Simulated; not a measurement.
# Zn2SnCuS4, PBE +U with spin-orbit coupling: a self-consistent calculation at fixed positions

Program: an electronic-structure code (development build), plane waves with its own PAW datasets. The cell is a crystal's, with a point defect. It was generated, and needn't be a real material.

## Input

Lengths are in Å, energies in eV and positions fractional. Keys for the starting density, mixing and convergence are left out.

```yaml
crystal:
  lattice:
    - [0.091775, 5.556661, -0.091225]
    - [5.327259, 0.091775, -0.047746]
    - [2.756649, 2.914271, -5.344819]
  atoms:
    - { symbol: Zn, position: [0.748598, 0.248236, 0.506269] }
    - { symbol: Zn, position: [0.24253, 0.757599, 0.500537] }
    - { symbol: Sn, position: [0.002711, 0.995665, 0.995466] }
    - { symbol: Cu, position: [0.501796, 0.504123, 0.000606], spin: 1, spin_axis: [0.4125, 0.43609, -0.79979] }
    - { symbol: S, position: [0.616842, 0.622265, 0.253866] }
    - { symbol: S, position: [0.38041, 0.876053, 0.739387] }
    - { symbol: S, position: [0.133017, 0.121132, 0.242413] }
    - { symbol: S, position: [0.880424, 0.362811, 0.766474] }
kpoints:
  mp_grid: { grid: [4, 4, 4], shift: [0.0, 0.0, 0.0] }
magnetization:
  noncollinear: true
  spin_orbit: true
scf:
  occupations: { method: gaussian, width: 0.06 }
hamiltonian:
  pseudopotentials: { kind: paw_fr }
  xc: pbe
  hubbard:
    projectors: all-electron-ortho-atomic
    sites: [{ species: Cu, l: d, u_eff: 4.77 }]
basis:
  ecutwfc: 420
```

## Result

- Free energy: -22900.1344 eV per cell, -2862.5168 eV per atom (its zero depends on the PAW datasets)
- Energy extrapolated to zero smearing: -22900.1314 eV per cell
- Valence electrons: 81
- k-points at the start of the run: 64
- Spin: spinor wavefunctions, with every site's spin moment under 0.01 μB

Electrons near each atom are the smooth valence density's integral over a sphere (radii in Å: Zn 1.40, Sn 1.40, Cu 1.40, S 1.32). The spheres may overlap, only waves up to 11 Å⁻¹ are summed, and the values aren't ionic charges.

| Atom | Electrons |
|---|---|
| Zn 1 | 11.42 |
| Zn 2 | 11.55 |
| Sn 3 | 12.75 |
| Cu 4 | 18.74 |
| S 5 | 5.51 |
| S 6 | 5.55 |
| S 7 | 5.51 |
| S 8 | 5.59 |

Eigenvalues of the Hubbard occupation matrices (spin and orbital together):

- Cu 4 3d: 0.98 0.98 0.99 0.99 0.99 0.99 0.99 0.99 0.99 0.99

Long-wave Fourier components of the smooth valence density, as its integral over the cell times exp(-iG·r), in electrons:

| h k l | d, Å | Re | Im |
|---|---|---|---|
| 0 0 1 | 5.273 | 7.99 | 0.62 |
| 1 0 1 | 4.981 | -6.35 | 0.98 |
| 1 0 0 | 4.847 | -6.02 | -0.32 |
| 0 1 1 | 4.786 | -6.35 | 0.60 |
| 0 1 0 | 4.721 | -5.23 | 0.49 |
| 1 1 1 | 3.908 | 6.93 | -0.44 |
| 1 -1 0 | 3.780 | 6.87 | -0.70 |
| 1 1 2 | 3.195 | 40.8 | 11.0 |
| 1 -1 1 | 3.088 | 39.6 | -10.6 |
| 1 1 0 | 3.087 | 40.3 | -11.4 |
| 1 -1 -1 | 3.057 | 40.3 | 11.7 |
| 1 0 2 | 3.015 | -6.29 | 1.18 |
| 0 1 2 | 2.957 | -6.46 | 0.40 |
| 1 0 -1 | 2.926 | -5.97 | -0.25 |

This state isn't known to be the ground state.
